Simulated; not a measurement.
# Ti2O6Ba2, r2SCAN +U: a self-consistent calculation at fixed positions

Program: an electronic-structure code (development build), plane waves with its own PAW datasets. The cell matches entry 1525437 of the Crystallography Open Database, at 1.036 times its volume per atom.

## Input

Lengths are in Å, energies in eV and positions fractional. Keys for the starting density, mixing and convergence are left out.

```yaml
crystal:
  lattice:
    - [4.03861976, 4.03861976, 0.0]
    - [4.03861976, -4.03861976, 0.0]
    - [0.0, 0.0, 4.07251523]
  atoms:
    - { symbol: Ti, position: [0.0, 0.5, 0.51] }
    - { symbol: Ti, position: [0.5, 0.0, 0.51] }
    - { symbol: O, position: [0.25, 0.25, 0.479] }
    - { symbol: O, position: [0.75, 0.75, 0.479] }
    - { symbol: O, position: [0.25, 0.75, 0.479] }
    - { symbol: O, position: [0.75, 0.25, 0.479] }
    - { symbol: O, position: [0.0, 0.5, 0.978] }
    - { symbol: O, position: [0.5, 0.0, 0.978] }
    - { symbol: Ba, position: [0.0, 0.0, 0.0] }
    - { symbol: Ba, position: [0.5, 0.5, 0.0] }
kpoints:
  mp_grid: { grid: [3, 3, 5], shift: [0.0, 0.0, 0.0] }
magnetization:
  spin_polarized: false
scf:
  occupations: { method: fermi_dirac }
hamiltonian:
  pseudopotentials: { kind: paw }
  xc: r2scan
  hubbard:
    projectors: all-electron-ortho-atomic
    sites: [{ species: Ti, l: d, u: 7.68, j: 0.47 }]
basis:
  ecutwfc: 500
```

## Result

- Free energy: -20355.7381 eV per cell, -2035.5738 eV per atom (its zero depends on the PAW datasets)
- Energy extrapolated to zero smearing: -20355.7381 eV per cell
- Valence electrons: 80
- k-points at the start of the run: 9
- Spin: not polarised

Electrons near each atom are the smooth valence density's integral over a sphere (radii in Å: Ti 1.40, O 0.95, Ba 1.40). The spheres may overlap, only waves up to 11 Å⁻¹ are summed, and the values aren't ionic charges.

| Atom | Electrons |
|---|---|
| Ti 1 | 11.33 |
| Ti 2 | 11.33 |
| O 3 | 5.76 |
| O 4 | 5.76 |
| O 5 | 5.76 |
| O 6 | 5.76 |
| O 7 | 5.77 |
| O 8 | 5.77 |
| Ba 9 | 7.42 |
| Ba 10 | 7.42 |

Eigenvalues of the Hubbard occupation matrices (for one spin):

- Ti 1 3d: 0.13 0.14 0.14 0.28 0.28
- Ti 2 3d: 0.13 0.14 0.14 0.28 0.28

Long-wave Fourier components of the smooth valence density, as its integral over the cell times exp(-iG·r), in electrons:

| h k l | d, Å | Re | Im |
|---|---|---|---|
| 0 0 1 | 4.072 | -16.7 | -0.21 |
| 1 1 0 | 4.039 | -16.8 | 0.00 |
| 1 -1 0 | 4.039 | -16.8 | 0.00 |
| 1 1 1 | 2.868 | 10.9 | -2.13 |
| 1 1 -1 | 2.868 | 10.9 | 2.13 |
| 1 -1 1 | 2.868 | 10.9 | -2.13 |
| 1 -1 -1 | 2.868 | 10.9 | 2.13 |
| 0 2 0 | 2.856 | 10.8 | 0.00 |
| 2 0 0 | 2.856 | 10.8 | 0.00 |
| 0 2 1 | 2.338 | 14.6 | 3.74 |
| 0 2 -1 | 2.338 | 14.6 | -3.74 |
| 2 0 1 | 2.338 | 14.6 | 3.74 |
| 2 0 -1 | 2.338 | 14.6 | -3.74 |
| 0 0 2 | 2.036 | 29.8 | 3.85 |

This state isn't known to be the ground state.
